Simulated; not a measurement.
# Br4Be2O6B2Sc2, r2SCAN: a self-consistent calculation at fixed positions

Program: an electronic-structure code (development build), plane waves with its own PAW datasets. The cell is a stack of two films. It was generated, and needn't be a real material.

## Input

Lengths are in Å, energies in eV and positions fractional. Keys for the starting density, mixing and convergence are left out.

```yaml
crystal:
  lattice:
    - [5.709382, 0.096903, 0.075391]
    - [-2.318526, 4.617132, 0.040844]
    - [0.143899, 0.170783, 11.069234]
  atoms:
    - { symbol: Br, position: [0.303629, 0.387738, 0.342491] }
    - { symbol: Br, position: [0.782316, 0.153628, 0.223851] }
    - { symbol: Br, position: [0.940899, 0.743151, 0.492931] }
    - { symbol: Br, position: [0.112429, 0.794626, 0.107249] }
    - { symbol: Be, position: [0.046685, 0.536586, 0.287204] }
    - { symbol: Be, position: [0.054592, 0.012855, 0.275503] }
    - { symbol: O, position: [0.465536, 0.456301, 0.911267] }
    - { symbol: O, position: [0.773281, 0.200675, 0.925254] }
    - { symbol: O, position: [0.080054, 0.757207, 0.921187] }
    - { symbol: O, position: [0.742518, 0.805056, 0.729859] }
    - { symbol: O, position: [0.451524, 0.086854, 0.76075] }
    - { symbol: O, position: [0.159857, 0.483274, 0.725972] }
    - { symbol: B, position: [0.756491, 0.485429, 0.922261] }
    - { symbol: B, position: [0.445627, 0.857743, 0.736628] }
    - { symbol: Sc, position: [0.790323, 0.47184, 0.665588] }
    - { symbol: Sc, position: [0.113479, 0.135949, 0.843562] }
kpoints:
  mp_grid: { grid: [4, 4, 2], shift: [0.5, 0.0, 0.0] }
magnetization:
  spin_polarized: false
scf:
  occupations: { method: methfessel_paxton, width: 0.1154 }
  lower_state_search: "off"
hamiltonian:
  pseudopotentials: { kind: paw }
  xc: r2scan
basis:
  ecutwfc: 500
```

## Result

- Free energy: -19370.6799 eV per cell, -1210.6675 eV per atom (its zero depends on the PAW datasets)
- Energy extrapolated to zero smearing: -19370.6799 eV per cell
- Valence electrons: 96
- k-points at the start of the run: 16
- Spin: not polarised

Electrons near each atom are the smooth valence density's integral over a sphere (radii in Å: Br 1.40, Be 1.31, O 0.95, B 1.15, Sc 1.40). The spheres may overlap, only waves up to 11 Å⁻¹ are summed, and the values aren't ionic charges.

| Atom | Electrons |
|---|---|
| Br 1 | 6.33 |
| Br 2 | 6.29 |
| Br 3 | 6.26 |
| Br 4 | 6.19 |
| Be 5 | 2.28 |
| Be 6 | 2.31 |
| O 7 | 5.64 |
| O 8 | 5.68 |
| O 9 | 5.66 |
| O 10 | 5.63 |
| O 11 | 6.02 |
| O 12 | 5.60 |
| B 13 | 3.13 |
| B 14 | 4.02 |
| Sc 15 | 9.75 |
| Sc 16 | 9.62 |

Long-wave Fourier components of the smooth valence density, as its integral over the cell times exp(-iG·r), in electrons:

| h k l | d, Å | Re | Im |
|---|---|---|---|
| 0 0 1 | 11.062 | 12.6 | 28.0 |
| 0 0 2 | 5.531 | -19.1 | 13.3 |
| 1 0 0 | 5.143 | 14.8 | 2.78 |
| 1 0 1 | 4.731 | -3.19 | -6.26 |
| 0 1 0 | 4.654 | -5.57 | -3.27 |
| 1 0 -1 | 4.599 | 5.04 | -2.95 |
| 1 -1 0 | 4.578 | 0.46 | -9.97 |
| 0 1 1 | 4.337 | 7.58 | -8.56 |
| 0 1 -1 | 4.244 | 6.26 | -1.53 |
| 1 -1 1 | 4.235 | 3.88 | 1.14 |
| 1 -1 -1 | 4.226 | -7.77 | -2.13 |
| 1 0 2 | 3.838 | 14.8 | -0.64 |
| 1 0 -2 | 3.699 | -6.45 | 2.15 |
| 0 0 3 | 3.688 | 1.65 | 2.70 |

This state isn't known to be the ground state.
